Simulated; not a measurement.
# IrRb2Be6, PBE: a self-consistent calculation at fixed positions

Program: an electronic-structure code (development build), plane waves with its own PAW datasets. The cell is a known structure type with other elements put in, at an estimated volume. It was generated, and needn't be a real material.

## Input

Lengths are in Å, energies in eV and positions fractional. Keys for the starting density, mixing and convergence are left out.

```yaml
crystal:
  lattice:
    - [6.035562, 0.0, 0.0]
    - [-3.017781, 5.226953, 0.0]
    - [0.0, 0.0, 4.842683]
  atoms:
    - { symbol: Ir, position: [0.0, 0.0, 0.5] }
    - { symbol: Rb, position: [0.6667, 0.3333, 0.19957] }
    - { symbol: Rb, position: [0.3333, 0.6667, 0.80043] }
    - { symbol: Be, position: [0.1497, 0.2995, 0.2862] }
    - { symbol: Be, position: [0.7005, 0.8502, 0.2862] }
    - { symbol: Be, position: [0.1498, 0.8503, 0.2862] }
    - { symbol: Be, position: [0.2995, 0.1497, 0.7138] }
    - { symbol: Be, position: [0.8502, 0.7005, 0.7138] }
    - { symbol: Be, position: [0.8503, 0.1498, 0.7138] }
kpoints:
  mp_grid: { grid: [4, 4, 4], shift: [0.0, 0.0, 0.5] }
magnetization:
  spin_polarized: false
scf:
  occupations: { method: fermi_dirac }
  lower_state_search: "off"
hamiltonian:
  pseudopotentials: { kind: paw }
  xc: pbe
basis:
  ecutwfc: 420
```

## Result

- Free energy: -19013.2530 eV per cell, -2112.5837 eV per atom (its zero depends on the PAW datasets)
- Energy extrapolated to zero smearing: -19013.1979 eV per cell
- Valence electrons: 47
- k-points at the start of the run: 20
- Spin: not polarised

Electrons near each atom are the smooth valence density's integral over a sphere (radii in Å: Ir 1.40, Rb 1.40, Be 1.31). The spheres may overlap, only waves up to 11 Å⁻¹ are summed, and the values aren't ionic charges.

| Atom | Electrons |
|---|---|
| Ir 1 | 17.33 |
| Rb 2 | 7.61 |
| Rb 3 | 7.61 |
| Be 4 | 2.51 |
| Be 5 | 2.51 |
| Be 6 | 2.51 |
| Be 7 | 2.51 |
| Be 8 | 2.51 |
| Be 9 | 2.51 |

Long-wave Fourier components of the smooth valence density, as its integral over the cell times exp(-iG·r), in electrons:

| h k l | d, Å | Re | Im |
|---|---|---|---|
| 0 1 0 | 5.227 | 9.83 | 0.00 |
| 1 0 0 | 5.227 | 9.83 | 0.00 |
| 1 -1 0 | 5.227 | 9.82 | 0.00 |
| 0 0 1 | 4.843 | -11.6 | 0.00 |
| 0 1 1 | 3.552 | -20.7 | 0.00 |
| 0 1 -1 | 3.552 | -6.28 | 0.00 |
| 1 0 1 | 3.552 | -6.28 | 0.00 |
| 1 0 -1 | 3.552 | -20.7 | 0.00 |
| 1 -1 1 | 3.552 | -20.7 | 0.00 |
| 1 -1 -1 | 3.552 | -6.29 | 0.00 |
| 1 1 0 | 3.018 | 17.8 | 0.00 |
| 2 -1 0 | 3.018 | 17.8 | 0.00 |
| 1 -2 0 | 3.018 | 17.8 | 0.00 |
| 0 2 0 | 2.614 | 4.22 | 0.00 |

This state isn't known to be the ground state.
